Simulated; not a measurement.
# Ca2Al2F8O4, PBE: a self-consistent calculation at fixed positions

Program: an electronic-structure code (development build), plane waves with its own PAW datasets. The cell is strained, with displaced atoms. It was generated, and needn't be a real material.

## Input

Lengths are in Å, energies in eV and positions fractional. Keys for the starting density, mixing and convergence are left out.

```yaml
crystal:
  lattice:
    - [5.011998, 0.008928, 0.01631]
    - [-2.35947, 6.43579, -0.037079]
    - [-0.580485, -1.692113, 6.859766]
  atoms:
    - { symbol: Ca, position: [0.375398, 0.392384, 0.221796] }
    - { symbol: Ca, position: [0.667127, 0.610097, 0.766719] }
    - { symbol: Al, position: [0.007823, 0.829175, 0.322321] }
    - { symbol: Al, position: [0.072363, 0.205913, 0.66493] }
    - { symbol: F, position: [0.202602, 0.69798, 0.268138] }
    - { symbol: F, position: [0.77379, 0.317572, 0.685179] }
    - { symbol: F, position: [0.200007, 0.006505, 0.205328] }
    - { symbol: F, position: [0.821483, 0.975566, 0.795011] }
    - { symbol: F, position: [0.786761, 0.702841, 0.133869] }
    - { symbol: F, position: [0.250245, 0.296548, 0.888499] }
    - { symbol: F, position: [0.202846, 0.354262, 0.536123] }
    - { symbol: F, position: [0.753146, 0.57814, 0.465647] }
    - { symbol: O, position: [0.764476, 0.24429, 0.162413] }
    - { symbol: O, position: [0.217915, 0.773306, 0.841589] }
    - { symbol: O, position: [0.224397, 0.000794, 0.599312] }
    - { symbol: O, position: [0.802769, 0.036405, 0.413731] }
kpoints:
  mp_grid: { grid: [4, 3, 3], shift: [0.0, 0.0, 0.0] }
magnetization:
  spin_polarized: false
scf:
  occupations: { method: tetrahedron }
  lower_state_search: "off"
hamiltonian:
  pseudopotentials: { kind: paw }
  xc: pbe
basis:
  ecutwfc: 420
```

## Result

- Free energy: -13444.8644 eV per cell, -840.3040 eV per atom (its zero depends on the PAW datasets)
- Valence electrons: 106
- k-points at the start of the run: 19
- Spin: not polarised

Electrons near each atom are the smooth valence density's integral over a sphere (radii in Å: Ca 1.40, Al 1.40, F 0.96, O 0.95). The spheres may overlap, only waves up to 11 Å⁻¹ are summed, and the values aren't ionic charges.

| Atom | Electrons |
|---|---|
| Ca 1 | 8.37 |
| Ca 2 | 8.46 |
| Al 3 | 6.26 |
| Al 4 | 5.87 |
| F 5 | 6.84 |
| F 6 | 6.71 |
| F 7 | 6.75 |
| F 8 | 6.61 |
| F 9 | 6.86 |
| F 10 | 6.82 |
| F 11 | 6.87 |
| F 12 | 6.71 |
| O 13 | 5.15 |
| O 14 | 5.14 |
| O 15 | 5.42 |
| O 16 | 5.33 |

Long-wave Fourier components of the smooth valence density, as its integral over the cell times exp(-iG·r), in electrons:

| h k l | d, Å | Re | Im |
|---|---|---|---|
| 0 0 1 | 6.854 | -6.14 | -0.81 |
| 0 1 0 | 6.246 | -4.63 | -2.55 |
| 0 1 -1 | 5.305 | -2.88 | 3.54 |
| 1 0 0 | 4.647 | 8.71 | 0.48 |
| 1 -1 0 | 4.630 | 18.3 | -7.34 |
| 1 0 -1 | 4.171 | 4.40 | -3.36 |
| 0 1 1 | 4.141 | 5.50 | 4.81 |
| 1 -1 1 | 3.874 | -3.64 | 1.67 |
| 1 -1 -1 | 3.801 | 6.82 | -3.02 |
| 1 0 1 | 3.588 | -10.8 | -2.43 |
| 0 0 2 | 3.427 | -21.7 | -4.31 |
| 0 1 -2 | 3.371 | 6.27 | -7.68 |
| 1 1 -1 | 3.210 | -9.02 | 8.63 |
| 1 1 0 | 3.207 | 5.11 | -2.27 |

This state isn't known to be the ground state.
